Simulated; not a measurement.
# O, PBE: a self-consistent calculation at fixed positions

Program: an electronic-structure code (development build), plane waves with its own PAW datasets. The system is an isolated atom, molecule or cluster in a periodic box.

## Input

Lengths are in Å, energies in eV and positions fractional. Keys for the starting density, mixing and convergence are left out.

```yaml
crystal:
  lattice:
    - [7.763893, 0.0, 0.0]
    - [0.0, 9.506853, 0.0]
    - [0.0, 0.0, 6.325587]
  atoms:
    - { symbol: O, position: [0.936475, 0.077251, 0.902807] }
kpoints:
  mp_grid: { grid: [1, 1, 1], shift: [0.0, 0.0, 0.0] }
magnetization:
  spin_polarized: false
scf:
  occupations: { method: fermi_dirac }
  lower_state_search: "off"
hamiltonian:
  pseudopotentials: { kind: paw }
  xc: pbe
basis:
  ecutwfc: 420
```

## Result

- Free energy: -560.3366 eV per cell, -560.3366 eV per atom (its zero depends on the PAW datasets)
- Energy extrapolated to zero smearing: -560.1456 eV per cell
- Valence electrons: 6
- k-points at the start of the run: 1
- Spin: not polarised

Electrons near each atom are the smooth valence density's integral over a sphere (radii in Å: O 0.95). The spheres may overlap, only waves up to 11 Å⁻¹ are summed, and the values aren't ionic charges.

| Atom | Electrons |
|---|---|
| O 1 | 5.00 |

Long-wave Fourier components of the smooth valence density, as its integral over the cell times exp(-iG·r), in electrons:

| h k l | d, Å | Re | Im |
|---|---|---|---|
| 0 1 0 | 9.507 | 5.10 | -2.69 |
| 1 0 0 | 7.764 | 5.21 | 2.20 |
| 0 0 1 | 6.326 | 4.50 | 3.15 |
| 1 1 0 | 6.013 | 5.43 | -0.47 |
| 1 -1 0 | 6.013 | 3.45 | 4.21 |
| 0 1 1 | 5.266 | 5.25 | 0.66 |
| 0 1 -1 | 5.266 | 2.42 | -4.71 |
| 1 0 1 | 4.904 | 2.77 | 4.40 |
| 1 0 -1 | 4.904 | 5.08 | -1.09 |
| 0 2 0 | 4.753 | 2.91 | -4.25 |
| 1 1 1 | 4.358 | 4.34 | 2.51 |
| 1 1 -1 | 4.358 | 3.84 | -3.21 |
| 1 -1 1 | 4.358 | 0.38 | 5.00 |
| 1 -1 -1 | 4.358 | 4.82 | 1.36 |

This state isn't known to be the ground state.
